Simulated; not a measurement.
# S2YbNa, PBE: a self-consistent calculation at fixed positions

Program: an electronic-structure code (development build), plane waves with its own PAW datasets. The cell is strained, with displaced atoms. It was generated, and needn't be a real material.

## Input

Lengths are in Å, energies in eV and positions fractional. Keys for the starting density, mixing and convergence are left out.

```yaml
crystal:
  lattice:
    - [3.980933, 0.047712, -0.02607]
    - [-1.949146, 3.348246, 0.058133]
    - [-2.021142, 1.188967, 6.29572]
  atoms:
    - { symbol: S, position: [0.268687, 0.784303, 0.721804] }
    - { symbol: S, position: [0.758354, 0.312199, 0.205099] }
    - { symbol: Yb, position: [0.952247, 0.057252, 0.979775] }
    - { symbol: Na, position: [0.529276, 0.452081, 0.509493] }
kpoints:
  mp_grid: { grid: [5, 5, 3], shift: [0.0, 0.0, 0.5] }
magnetization:
  spin_polarized: false
scf:
  occupations: { method: fermi_dirac }
  lower_state_search: "off"
hamiltonian:
  pseudopotentials: { kind: paw }
  xc: pbe
basis:
  ecutwfc: 420
```

## Result

- Free energy: -17091.2674 eV per cell, -4272.8168 eV per atom (its zero depends on the PAW datasets)
- Energy extrapolated to zero smearing: -17091.1646 eV per cell
- Valence electrons: 45
- k-points at the start of the run: 38
- Spin: not polarised

Electrons near each atom are the smooth valence density's integral over a sphere (radii in Å: S 1.32, Yb 1.40, Na 1.40). The spheres may overlap, only waves up to 11 Å⁻¹ are summed, and the values aren't ionic charges.

| Atom | Electrons |
|---|---|
| S 1 | 5.41 |
| S 2 | 5.41 |
| Yb 3 | 22.08 |
| Na 4 | 8.46 |

Long-wave Fourier components of the smooth valence density, as its integral over the cell times exp(-iG·r), in electrons:

| h k l | d, Å | Re | Im |
|---|---|---|---|
| 0 0 1 | 6.266 | 13.7 | 3.34 |
| 1 0 0 | 3.408 | 9.66 | 6.49 |
| 1 -1 -1 | 3.352 | 9.06 | 11.7 |
| 0 1 0 | 3.302 | 9.01 | -7.96 |
| 1 0 -1 | 3.248 | 17.9 | 4.03 |
| 0 1 1 | 3.201 | 17.2 | -1.84 |
| 1 -1 0 | 3.163 | 13.6 | 5.92 |
| 0 0 2 | 3.133 | 17.9 | 0.85 |
| 1 0 1 | 2.791 | 25.2 | 5.60 |
| 1 -1 -2 | 2.784 | 24.9 | 2.72 |
| 0 1 -1 | 2.703 | 23.2 | -7.14 |
| 1 0 -2 | 2.545 | 8.23 | 1.28 |
| 0 1 2 | 2.545 | 8.40 | -2.70 |
| 1 -1 1 | 2.486 | 4.35 | 13.1 |

This state isn't known to be the ground state.
